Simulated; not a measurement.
# Zn2Mo2O8, PBE: a self-consistent calculation at fixed positions

Program: an electronic-structure code (development build), plane waves with its own PAW datasets. The cell is a crystal's, with a point defect. It was generated, and needn't be a real material.

## Input

Lengths are in Å, energies in eV and positions fractional. Keys for the starting density, mixing and convergence are left out.

```yaml
crystal:
  lattice:
    - [4.685131, 0.045701, 0.037428]
    - [0.055817, 5.58056, -0.082222]
    - [0.012498, -0.070414, 4.75161]
  atoms:
    - { symbol: Zn, position: [0.967789, 0.802238, 0.184291] }
    - { symbol: Mo, position: [0.974226, 0.169212, 0.744472] }
    - { symbol: Mo, position: [0.498729, 0.69054, 0.727005] }
    - { symbol: Zn, position: [0.514698, 0.297582, 0.234339] }
    - { symbol: O, position: [0.274507, 0.638486, 0.41764] }
    - { symbol: O, position: [0.7633, 0.627516, 0.112468] }
    - { symbol: O, position: [0.718759, 0.397339, 0.633153] }
    - { symbol: O, position: [0.226037, 0.355355, 0.881037] }
    - { symbol: O, position: [0.807903, 0.89183, 0.58707] }
    - { symbol: O, position: [0.211114, 0.928887, 0.958949] }
    - { symbol: O, position: [0.229623, 0.127676, 0.479868] }
    - { symbol: O, position: [0.792328, 0.081868, 0.070668] }
kpoints:
  mp_grid: { grid: [4, 3, 4], shift: [0.0, 0.5, 0.0] }
magnetization:
  spin_polarized: false
scf:
  occupations: { method: fermi_dirac }
  lower_state_search: "off"
hamiltonian:
  pseudopotentials: { kind: paw }
  xc: pbe
basis:
  ecutwfc: 420
```

## Result

- Free energy: -21081.0969 eV per cell, -1756.7581 eV per atom (its zero depends on the PAW datasets)
- Energy extrapolated to zero smearing: -21081.0767 eV per cell
- Valence electrons: 100
- k-points at the start of the run: 26
- Spin: not polarised

Electrons near each atom are the smooth valence density's integral over a sphere (radii in Å: Zn 1.40, Mo 1.40, O 0.95). The spheres may overlap, only waves up to 11 Å⁻¹ are summed, and the values aren't ionic charges.

| Atom | Electrons |
|---|---|
| Zn 1 | 14.61 |
| Mo 2 | 14.97 |
| Mo 3 | 12.91 |
| Zn 4 | 11.48 |
| O 5 | 5.65 |
| O 6 | 6.02 |
| O 7 | 5.83 |
| O 8 | 5.83 |
| O 9 | 5.80 |
| O 10 | 5.79 |
| O 11 | 5.82 |
| O 12 | 5.87 |

Long-wave Fourier components of the smooth valence density, as the integral over the cell of the density times exp(-iG·r), in electrons:

| h k l | d, Å | Re | Im |
|---|---|---|---|
| 0 1 0 | 5.578 | 4.40 | 0.19 |
| 0 0 1 | 4.750 | 3.15 | 4.15 |
| 1 0 0 | 4.684 | 4.44 | 4.24 |
| 0 1 -1 | 3.671 | -0.90 | 0.25 |
| 1 1 0 | 3.623 | 15.0 | 1.37 |
| 0 1 1 | 3.564 | 7.43 | 1.77 |
| 1 -1 0 | 3.552 | 19.7 | -1.79 |
| 1 0 1 | 3.354 | 7.81 | 3.93 |
| 1 0 -1 | 3.317 | 3.79 | 1.25 |
| 1 1 -1 | 2.896 | -28.1 | 1.70 |
| 1 -1 1 | 2.883 | -25.2 | -3.37 |
| 1 1 1 | 2.866 | 25.4 | 6.26 |
| 1 -1 -1 | 2.808 | 26.5 | -6.12 |
| 0 2 0 | 2.789 | -16.9 | -1.87 |

This state isn't known to be the ground state.
